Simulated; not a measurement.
# Cd2Ti2O8Al2Cl2, PBE: a self-consistent calculation at fixed positions

Program: an electronic-structure code (development build), plane waves with its own PAW datasets. The cell is a stack of two films. It was generated, and needn't be a real material.

## Input

Lengths are in Å, energies in eV and positions fractional. Keys for the starting density, mixing and convergence are left out.

```yaml
crystal:
  lattice:
    - [3.741148, -0.006933, -0.000382]
    - [-0.006942, 3.74364, -0.000948]
    - [-0.001609, -0.003986, 15.75801]
  atoms:
    - { symbol: Cd, position: [0.001168, 0.124296, 0.192033] }
    - { symbol: Cd, position: [0.978961, 0.127329, 0.443255] }
    - { symbol: Ti, position: [0.52534, 0.599175, 0.069811] }
    - { symbol: Ti, position: [0.507786, 0.599048, 0.313752] }
    - { symbol: O, position: [0.989388, 0.179376, 0.065002] }
    - { symbol: O, position: [0.012903, 0.134607, 0.315899] }
    - { symbol: O, position: [0.501981, 0.147074, 0.178842] }
    - { symbol: O, position: [0.495819, 0.061727, 0.439931] }
    - { symbol: O, position: [0.001106, 0.641953, 0.192375] }
    - { symbol: O, position: [0.04189, 0.6592, 0.434724] }
    - { symbol: Al, position: [0.162237, 0.071102, 0.789428] }
    - { symbol: Al, position: [0.62998, 0.540743, 0.714637] }
    - { symbol: O, position: [0.637331, 0.092978, 0.718413] }
    - { symbol: O, position: [0.141243, 0.584496, 0.774796] }
    - { symbol: Cl, position: [0.645269, 0.054001, 0.887165] }
    - { symbol: Cl, position: [0.114891, 0.583667, 0.602534] }
kpoints:
  mp_grid: { grid: [5, 5, 2], shift: [0.0, 0.5, 0.0] }
magnetization:
  spin_polarized: false
scf:
  occupations: { method: fermi_dirac }
  lower_state_search: "off"
hamiltonian:
  pseudopotentials: { kind: paw }
  xc: pbe
basis:
  ecutwfc: 420
```

## Result

- Free energy: -29272.6418 eV per cell, -1829.5401 eV per atom (its zero depends on the PAW datasets)
- Energy extrapolated to zero smearing: -29272.4334 eV per cell
- Valence electrons: 132
- k-points at the start of the run: 26
- Spin: not polarised

Electrons near each atom are the smooth valence density's integral over a sphere (radii in Å: Cd 1.40, Ti 1.40, O 0.95, Al 1.40, Cl 1.28). The spheres may overlap, only waves up to 11 Å⁻¹ are summed, and the values aren't ionic charges.

| Atom | Electrons |
|---|---|
| Cd 1 | 20.63 |
| Cd 2 | 20.24 |
| Ti 3 | 10.29 |
| Ti 4 | 10.20 |
| O 5 | 5.54 |
| O 6 | 5.68 |
| O 7 | 5.77 |
| O 8 | 5.71 |
| O 9 | 5.79 |
| O 10 | 5.73 |
| Al 11 | 2.76 |
| Al 12 | 3.05 |
| O 13 | 5.82 |
| O 14 | 5.80 |
| Cl 15 | 6.26 |
| Cl 16 | 6.22 |

Long-wave Fourier components of the smooth valence density, as its integral over the cell times exp(-iG·r), in electrons:

| h k l | d, Å | Re | Im |
|---|---|---|---|
| 0 0 1 | 15.758 | -9.15 | -38.6 |
| 0 0 2 | 7.879 | -12.1 | -1.16 |
| 0 0 3 | 5.253 | -19.8 | -24.7 |
| 0 0 4 | 3.939 | 1.12 | 23.4 |
| 0 1 0 | 3.744 | 15.2 | -17.7 |
| 1 0 0 | 3.741 | 24.0 | 2.51 |
| 0 1 -1 | 3.643 | 6.03 | 10.2 |
| 0 1 1 | 3.642 | -16.7 | -7.11 |
| 1 0 -1 | 3.640 | -13.9 | 19.2 |
| 1 0 1 | 3.640 | -13.1 | -10.7 |
| 0 1 -2 | 3.382 | 2.17 | -6.13 |
| 0 1 2 | 3.381 | 0.55 | 7.27 |
| 1 0 -2 | 3.380 | 2.09 | 3.75 |
| 1 0 2 | 3.379 | -1.63 | -0.58 |

This state isn't known to be the ground state.
